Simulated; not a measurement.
# Rb2PbCl6, a composed functional: a self-consistent calculation at fixed positions

Program: an electronic-structure code (development build), plane waves with its own PAW datasets. The cell is a slab in vacuum. It was generated, and needn't be a real material.

## Input

Lengths are in Å, energies in eV and positions fractional. Keys for the starting density, mixing and convergence are left out.

```yaml
crystal:
  lattice:
    - [7.356394, 0.0, 0.0]
    - [-0.241942, 7.348314, 0.0]
    - [0.0, 0.0, 19.99572101]
  atoms:
    - { symbol: Rb, position: [0.137763, 0.331165, 0.42878555] }
    - { symbol: Rb, position: [0.555929, 0.855564, 0.43868719] }
    - { symbol: Pb, position: [0.63998, 0.353779, 0.5645473] }
    - { symbol: Cl, position: [0.865696, 0.62605, 0.56595075] }
    - { symbol: Cl, position: [0.337951, 0.580092, 0.57490905] }
    - { symbol: Cl, position: [0.369006, 0.141176, 0.56090647] }
    - { symbol: Cl, position: [0.841039, 0.132789, 0.55786452] }
    - { symbol: Cl, position: [0.132017, 0.899346, 0.42509095] }
    - { symbol: Cl, position: [0.610243, 0.333857, 0.43703181] }
kpoints:
  mp_grid: { grid: [3, 3, 1], shift: [0.5, 0.5, 0.0] }
magnetization:
  spin_polarized: false
scf:
  occupations: { method: fermi_dirac }
  lower_state_search: "off"
hamiltonian:
  pseudopotentials: { kind: paw }
  xc:
    exchange: { pbe: { weight: 1.0, kappa: 0.64, mu: 0.2775 } }
    correlation: { pbe: { weight: 1.0, beta: 0.0312 } }
efield:
  axis: 3
  dipole_correction: true
basis:
  ecutwfc: 420
```

## Result

- Free energy: -25217.4972 eV per cell, -2801.9441 eV per atom (its zero depends on the PAW datasets)
- Energy extrapolated to zero smearing: -25217.4793 eV per cell
- Valence electrons: 74
- k-points at the start of the run: 5
- Spin: not polarised

Electrons near each atom are the smooth valence density's integral over a sphere (radii in Å: Rb 1.40, Pb 1.40, Cl 1.28). The spheres may overlap, only waves up to 11 Å⁻¹ are summed, and the values aren't ionic charges.

| Atom | Electrons |
|---|---|
| Rb 1 | 7.42 |
| Rb 2 | 7.42 |
| Pb 3 | 12.06 |
| Cl 4 | 6.09 |
| Cl 5 | 6.06 |
| Cl 6 | 6.16 |
| Cl 7 | 6.27 |
| Cl 8 | 6.14 |
| Cl 9 | 6.21 |

Long-wave Fourier components of the smooth valence density, as its integral over the cell times exp(-iG·r), in electrons:

| h k l | d, Å | Re | Im |
|---|---|---|---|
| 0 0 1 | 19.996 | -66.5 | 3.58 |
| 0 0 2 | 9.998 | 46.7 | -6.47 |
| 1 0 0 | 7.352 | -10.4 | 5.27 |
| 0 1 0 | 7.348 | -6.05 | -13.8 |
| 1 0 1 | 6.901 | 4.42 | -8.04 |
| 1 0 -1 | 6.901 | 14.8 | -2.45 |
| 0 1 1 | 6.897 | 8.28 | 7.26 |
| 0 1 -1 | 6.897 | 2.32 | 18.1 |
| 0 0 3 | 6.665 | -20.4 | 8.16 |
| 1 0 2 | 5.923 | 1.63 | 9.66 |
| 1 0 -2 | 5.923 | -16.6 | 0.44 |
| 0 1 2 | 5.921 | -8.75 | -0.44 |
| 0 1 -2 | 5.921 | 2.16 | -18.9 |
| 1 -1 0 | 5.285 | -2.49 | -9.62 |

This state isn't known to be the ground state.
